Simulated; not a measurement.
# O7Hg2S2, a composed functional: a self-consistent calculation at fixed positions

Program: an electronic-structure code (development build), plane waves with its own PAW datasets. The cell is a crystal's, with a point defect. It was generated, and needn't be a real material.

## Input

Lengths are in Å, energies in eV and positions fractional. Keys for the starting density, mixing and convergence are left out.

```yaml
crystal:
  lattice:
    - [4.769266, 0.03717, -0.052266]
    - [0.03745, 4.788827, -0.022929]
    - [-0.071884, -0.0313, 6.339245]
  atoms:
    - { symbol: O, position: [0.703681, 0.059656, 0.992211] }
    - { symbol: O, position: [0.307432, 0.560533, 0.504979] }
    - { symbol: O, position: [0.63699, 0.193482, 0.496323] }
    - { symbol: O, position: [0.815945, 0.666551, 0.189125] }
    - { symbol: O, position: [0.817135, 0.655633, 0.808928] }
    - { symbol: O, position: [0.187061, 0.162381, 0.695273] }
    - { symbol: O, position: [0.190769, 0.154246, 0.306997] }
    - { symbol: Hg, position: [0.17493, 0.250261, 0.992871] }
    - { symbol: Hg, position: [0.833317, 0.738782, 0.501269] }
    - { symbol: S, position: [0.667849, 0.750304, 0.997904] }
    - { symbol: S, position: [0.321359, 0.237979, 0.502858] }
kpoints:
  mp_grid: { grid: [4, 4, 3], shift: [0.5, 0.5, 0.0] }
magnetization:
  spin_polarized: false
scf:
  occupations: { method: fermi_dirac, width: 0.055 }
  lower_state_search: "off"
hamiltonian:
  pseudopotentials: { kind: paw }
  xc: { exchange: r2scan, correlation: pbesol }
basis:
  ecutwfc: 500
```

## Result

- Free energy: -33481.1793 eV per cell, -3043.7436 eV per atom (its zero depends on the PAW datasets)
- Energy extrapolated to zero smearing: -33481.1793 eV per cell
- Valence electrons: 94
- k-points at the start of the run: 24
- Spin: not polarised

Electrons near each atom are the smooth valence density's integral over a sphere (radii in Å: O 0.95, Hg 1.40, S 1.32). The spheres may overlap, only waves up to 11 Å⁻¹ are summed, and the values aren't ionic charges.

| Atom | Electrons |
|---|---|
| O 1 | 5.95 |
| O 2 | 5.91 |
| O 3 | 5.91 |
| O 4 | 6.09 |
| O 5 | 6.06 |
| O 6 | 6.12 |
| O 7 | 6.08 |
| Hg 8 | 18.62 |
| Hg 9 | 18.67 |
| S 10 | 9.02 |
| S 11 | 10.05 |

Long-wave Fourier components of the smooth valence density, as its integral over the cell times exp(-iG·r), in electrons:

| h k l | d, Å | Re | Im |
|---|---|---|---|
| 0 0 1 | 6.338 | -5.35 | 1.45 |
| 0 1 0 | 4.788 | 1.07 | -4.75 |
| 1 0 0 | 4.768 | 13.0 | 3.74 |
| 1 0 -1 | 3.851 | 2.33 | -8.18 |
| 0 1 -1 | 3.838 | 3.85 | -15.3 |
| 0 1 1 | 3.803 | 5.36 | -16.2 |
| 1 0 1 | 3.770 | 3.22 | -7.31 |
| 1 1 0 | 3.405 | -38.1 | 2.81 |
| 1 -1 0 | 3.353 | 34.8 | -4.01 |
| 0 0 2 | 3.169 | 31.0 | 1.36 |
| 1 1 -1 | 3.028 | -6.29 | -13.4 |
| 1 -1 -1 | 2.975 | 1.77 | 12.9 |
| 1 1 1 | 2.972 | -5.86 | -14.5 |
| 1 -1 1 | 2.953 | 0.44 | 13.7 |

This state isn't known to be the ground state.
